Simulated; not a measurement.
# CrS2, a composed functional: a self-consistent calculation at fixed positions

Program: an electronic-structure code (development build), plane waves with its own PAW datasets. The cell is a crystal's, with a point defect. It was generated, and needn't be a real material.

## Input

Lengths are in Å, energies in eV and positions fractional. Keys for the starting density, mixing and convergence are left out.

```yaml
crystal:
  lattice:
    - [1.74007, 2.99602, 0.00697]
    - [-1.731669, 2.991169, -0.013553]
    - [0.037261, -2.00315, 6.836097]
  atoms:
    - { symbol: Cr, position: [0.904219, 0.029456, 0.00407] }
    - { symbol: S, position: [0.295577, 0.253569, 0.83035] }
    - { symbol: S, position: [0.725639, 0.733643, 0.191581] }
kpoints:
  mp_grid: { grid: [6, 6, 3], shift: [0.5, 0.5, 0.5] }
magnetization:
  spin_polarized: false
scf:
  occupations: { method: fermi_dirac, width: 0.0298 }
  lower_state_search: "off"
hamiltonian:
  pseudopotentials: { kind: paw }
  xc: { exchange: { slater: 0.12, rpw86: 0.88 }, correlation: lyp }
basis:
  ecutwfc: 420
```

## Result

- Free energy: -5209.5985 eV per cell, -1736.5328 eV per atom (its zero depends on the PAW datasets)
- Energy extrapolated to zero smearing: -5209.5951 eV per cell
- Valence electrons: 26
- k-points at the start of the run: 54
- Spin: not polarised

Electrons near each atom are the smooth valence density's integral over a sphere (radii in Å: Cr 1.40, S 1.32). The spheres may overlap, only waves up to 11 Å⁻¹ are summed, and the values aren't ionic charges.

| Atom | Electrons |
|---|---|
| Cr 1 | 13.85 |
| S 2 | 5.48 |
| S 3 | 5.36 |

Long-wave Fourier components of the smooth valence density, as the integral over the cell of the density times exp(-iG·r), in electrons:

| h k l | d, Å | Re | Im |
|---|---|---|---|
| 0 0 1 | 6.833 | 16.9 | -0.64 |
| 0 0 2 | 3.417 | 6.13 | 0.04 |
| 1 0 0 | 2.979 | 6.50 | 5.43 |
| 0 1 0 | 2.963 | 8.81 | -1.74 |
| 1 1 -1 | 2.963 | 7.59 | 3.99 |
| 0 1 -1 | 2.888 | 4.47 | -1.99 |
| 1 0 -1 | 2.878 | 2.55 | 5.43 |
| 1 1 0 | 2.872 | 3.63 | 3.88 |
| 1 0 1 | 2.604 | 10.1 | 4.23 |
| 1 1 -2 | 2.587 | 10.7 | 4.18 |
| 0 1 1 | 2.576 | 11.6 | -1.87 |
| 0 1 -2 | 2.434 | 5.45 | -1.56 |
| 1 1 1 | 2.415 | 5.08 | 3.32 |
| 1 0 -2 | 2.414 | 4.17 | 4.77 |

This state isn't known to be the ground state. Spin polarisation was switched off, and a magnetic state may lie much lower.
